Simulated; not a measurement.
# Eu2Cd4P4, a composed functional: a self-consistent calculation at fixed positions

Program: an electronic-structure code (development build), plane waves with its own PAW datasets. The cell is a known structure type with other elements put in, at an estimated volume. It was generated, and needn't be a real material.

## Input

Lengths are in Å, energies in eV and positions fractional. Keys for the starting density, mixing and convergence are left out.

```yaml
crystal:
  lattice:
    - [4.109478, 0.0, 0.0]
    - [-2.054739, 3.558917, 0.0]
    - [0.0, 0.0, 17.709535]
  atoms:
    - { symbol: Eu, position: [0.0, 0.0, 0.0] }
    - { symbol: Eu, position: [0.0, 0.0, 0.5] }
    - { symbol: Cd, position: [0.6667, 0.3333, 0.17155] }
    - { symbol: Cd, position: [0.3334, 0.6667, 0.67155] }
    - { symbol: Cd, position: [0.6667, 0.3333, 0.32845] }
    - { symbol: Cd, position: [0.3333, 0.6666, 0.82845] }
    - { symbol: P, position: [0.3333, 0.6667, 0.10706] }
    - { symbol: P, position: [0.6666, 0.3333, 0.60706] }
    - { symbol: P, position: [0.3333, 0.6667, 0.39294] }
    - { symbol: P, position: [0.6667, 0.3334, 0.89294] }
kpoints:
  mp_grid: { grid: [5, 5, 1], shift: [0.0, 0.0, 0.5] }
magnetization:
  spin_polarized: false
scf:
  occupations: { method: gaussian, width: 0.0249 }
  lower_state_search: standard
hamiltonian:
  pseudopotentials: { kind: paw }
  xc: { exchange: r2scan, correlation: pbe }
basis:
  ecutwfc: 500
```

## Result

- Free energy: -53657.7388 eV per cell, -5365.7739 eV per atom (its zero depends on the PAW datasets)
- Energy extrapolated to zero smearing: -53657.7376 eV per cell
- Valence electrons: 134
- k-points at the start of the run: 9
- Spin: not polarised

Electrons near each atom are the smooth valence density's integral over a sphere (radii in Å: Eu 1.40, Cd 1.40, P 1.39). The spheres may overlap, only waves up to 11 Å⁻¹ are summed, and the values aren't ionic charges.

| Atom | Electrons |
|---|---|
| Eu 1 | 14.56 |
| Eu 2 | 14.56 |
| Cd 3 | 18.73 |
| Cd 4 | 18.73 |
| Cd 5 | 18.73 |
| Cd 6 | 18.73 |
| P 7 | 4.52 |
| P 8 | 4.52 |
| P 9 | 4.52 |
| P 10 | 4.52 |

Long-wave Fourier components of the smooth valence density, as its integral over the cell times exp(-iG·r), in electrons:

| h k l | d, Å | Re | Im |
|---|---|---|---|
| 0 0 2 | 8.855 | -6.71 | 0.00 |
| 0 0 4 | 4.427 | -12.1 | 0.00 |
| 0 1 0 | 3.559 | -13.0 | 0.00 |
| 1 0 0 | 3.559 | -13.0 | 0.00 |
| 1 -1 0 | 3.559 | -13.0 | 0.01 |
| 0 1 1 | 3.489 | -39.7 | -0.01 |
| 0 1 -1 | 3.489 | 39.7 | 0.01 |
| 1 0 1 | 3.489 | 39.7 | -0.01 |
| 1 0 -1 | 3.489 | -39.7 | 0.01 |
| 1 -1 1 | 3.489 | -39.7 | 0.02 |
| 1 -1 -1 | 3.489 | 39.7 | -0.02 |
| 0 1 2 | 3.302 | 35.4 | 0.00 |
| 0 1 -2 | 3.302 | 35.4 | 0.01 |
| 1 0 2 | 3.302 | 35.4 | 0.00 |

This state isn't known to be the ground state.
